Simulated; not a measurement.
# Tm4InGe4Ni2, PBE: a self-consistent calculation at fixed positions

Program: an electronic-structure code (development build), plane waves with its own PAW datasets. The cell is strained, with displaced atoms. It was generated, and needn't be a real material.

## Input

Lengths are in Å, energies in eV and positions fractional. Keys for the starting density, mixing and convergence are left out.

```yaml
crystal:
  lattice:
    - [0.004496, 4.175645, -0.002005]
    - [7.601481, -2.079608, 0.024538]
    - [2.181104, 0.005542, -6.518809]
  atoms:
    - { symbol: Tm, position: [0.393674, 0.838676, 0.388455] }
    - { symbol: Tm, position: [0.628056, 0.166031, 0.649327] }
    - { symbol: Tm, position: [0.31058, 0.665101, 0.954167] }
    - { symbol: Tm, position: [0.676685, 0.31839, 0.05786] }
    - { symbol: In, position: [0.000105, 0.987118, 0.000284] }
    - { symbol: Ge, position: [0.224762, 0.412597, 0.733996] }
    - { symbol: Ge, position: [0.831756, 0.603687, 0.257122] }
    - { symbol: Ge, position: [0.126744, 0.131002, 0.35048] }
    - { symbol: Ge, position: [0.931164, 0.857446, 0.637881] }
    - { symbol: Ni, position: [0.199512, 0.446172, 0.36869] }
    - { symbol: Ni, position: [0.806607, 0.569807, 0.663902] }
kpoints:
  mp_grid: { grid: [5, 3, 3], shift: [0.0, 0.5, 0.0] }
magnetization:
  spin_polarized: false
scf:
  occupations: { method: fermi_dirac }
  lower_state_search: "off"
hamiltonian:
  pseudopotentials: { kind: paw }
  xc: pbe
basis:
  ecutwfc: 420
```

## Result

- Free energy: -86108.6342 eV per cell, -7828.0577 eV per atom (its zero depends on the PAW datasets)
- Energy extrapolated to zero smearing: -86107.8996 eV per cell
- Valence electrons: 197
- k-points at the start of the run: 23
- Spin: not polarised

Electrons near each atom are the smooth valence density's integral over a sphere (radii in Å: Tm 1.40, In 1.40, Ge 1.40, Ni 1.38). The spheres may overlap, only waves up to 11 Å⁻¹ are summed, and the values aren't ionic charges.

| Atom | Electrons |
|---|---|
| Tm 1 | 21.06 |
| Tm 2 | 20.95 |
| Tm 3 | 21.05 |
| Tm 4 | 20.99 |
| In 5 | 11.55 |
| Ge 6 | 13.22 |
| Ge 7 | 13.23 |
| Ge 8 | 13.21 |
| Ge 9 | 13.47 |
| Ni 10 | 17.83 |
| Ni 11 | 18.00 |

Long-wave Fourier components of the smooth valence density, as its integral over the cell times exp(-iG·r), in electrons:

| h k l | d, Å | Re | Im |
|---|---|---|---|
| 0 1 0 | 7.218 | -22.1 | 2.91 |
| 0 0 1 | 6.526 | -15.2 | 3.29 |
| 0 1 1 | 5.839 | -8.50 | -4.50 |
| 0 1 -1 | 4.225 | -12.7 | -1.19 |
| 1 0 0 | 4.013 | 3.00 | -3.61 |
| 1 -1 0 | 4.009 | -19.5 | -4.03 |
| 0 2 1 | 3.687 | 1.12 | -5.14 |
| 0 2 0 | 3.609 | -1.79 | -3.31 |
| 1 0 1 | 3.562 | -22.8 | 3.35 |
| 1 -1 -1 | 3.556 | -8.27 | -2.11 |
| 0 1 2 | 3.401 | -6.42 | 5.74 |
| 1 -1 1 | 3.292 | 2.20 | -2.25 |
| 1 0 -1 | 3.291 | 14.3 | 5.52 |
| 0 0 2 | 3.263 | -0.55 | -1.32 |

This state isn't known to be the ground state.
